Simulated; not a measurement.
# Cs, a composed functional: a self-consistent calculation at fixed positions

Program: an electronic-structure code (development build), plane waves with its own PAW datasets. The system is an isolated atom, molecule or cluster in a periodic box.

## Input

Lengths are in Å, energies in eV and positions fractional. Keys for the starting density, mixing and convergence are left out.

```yaml
crystal:
  lattice:
    - [10.367138, 0.0, 0.0]
    - [0.0, 11.100578, 0.0]
    - [0.0, 0.0, 9.762315]
  atoms:
    - { symbol: Cs, position: [0.193433, 0.239469, 0.44119] }
kpoints:
  mp_grid: { grid: [1, 1, 1], shift: [0.0, 0.0, 0.0] }
magnetization:
  spin_polarized: false
scf:
  occupations: { method: fermi_dirac }
  lower_state_search: "off"
hamiltonian:
  pseudopotentials: { kind: paw }
  xc: { exchange: r2scan, correlation: pbe }
basis:
  ecutwfc: 500
```

## Result

- Free energy: -5684.7924 eV per cell, -5684.7924 eV per atom (its zero depends on the PAW datasets)
- Energy extrapolated to zero smearing: -5684.7231 eV per cell
- Valence electrons: 9
- k-points at the start of the run: 1
- Spin: not polarised

Electrons near each atom are the smooth valence density's integral over a sphere (radii in Å: Cs 1.40). The spheres may overlap, only waves up to 11 Å⁻¹ are summed, and the values aren't ionic charges.

| Atom | Electrons |
|---|---|
| Cs 1 | 6.67 |

Long-wave Fourier components of the smooth valence density, as its integral over the cell times exp(-iG·r), in electrons:

| h k l | d, Å | Re | Im |
|---|---|---|---|
| 0 1 0 | 11.101 | 0.52 | -7.86 |
| 1 0 0 | 10.367 | 2.67 | -7.20 |
| 0 0 1 | 9.762 | -7.01 | -2.72 |
| 1 1 0 | 7.577 | -6.39 | -2.87 |
| 1 -1 0 | 7.577 | 6.71 | 2.00 |
| 0 1 1 | 7.331 | -2.91 | 6.25 |
| 0 1 -1 | 7.331 | 2.06 | 6.58 |
| 1 0 1 | 7.107 | -4.51 | 5.10 |
| 1 0 -1 | 7.107 | 0.10 | 6.81 |
| 1 1 1 | 5.986 | 4.44 | 4.49 |
| 1 1 -1 | 5.986 | 6.31 | 0.33 |
| 1 -1 1 | 5.986 | -4.99 | -3.87 |
| 1 -1 -1 | 5.986 | -6.30 | 0.51 |
| 0 2 0 | 5.550 | -6.06 | -0.81 |

This state isn't known to be the ground state.
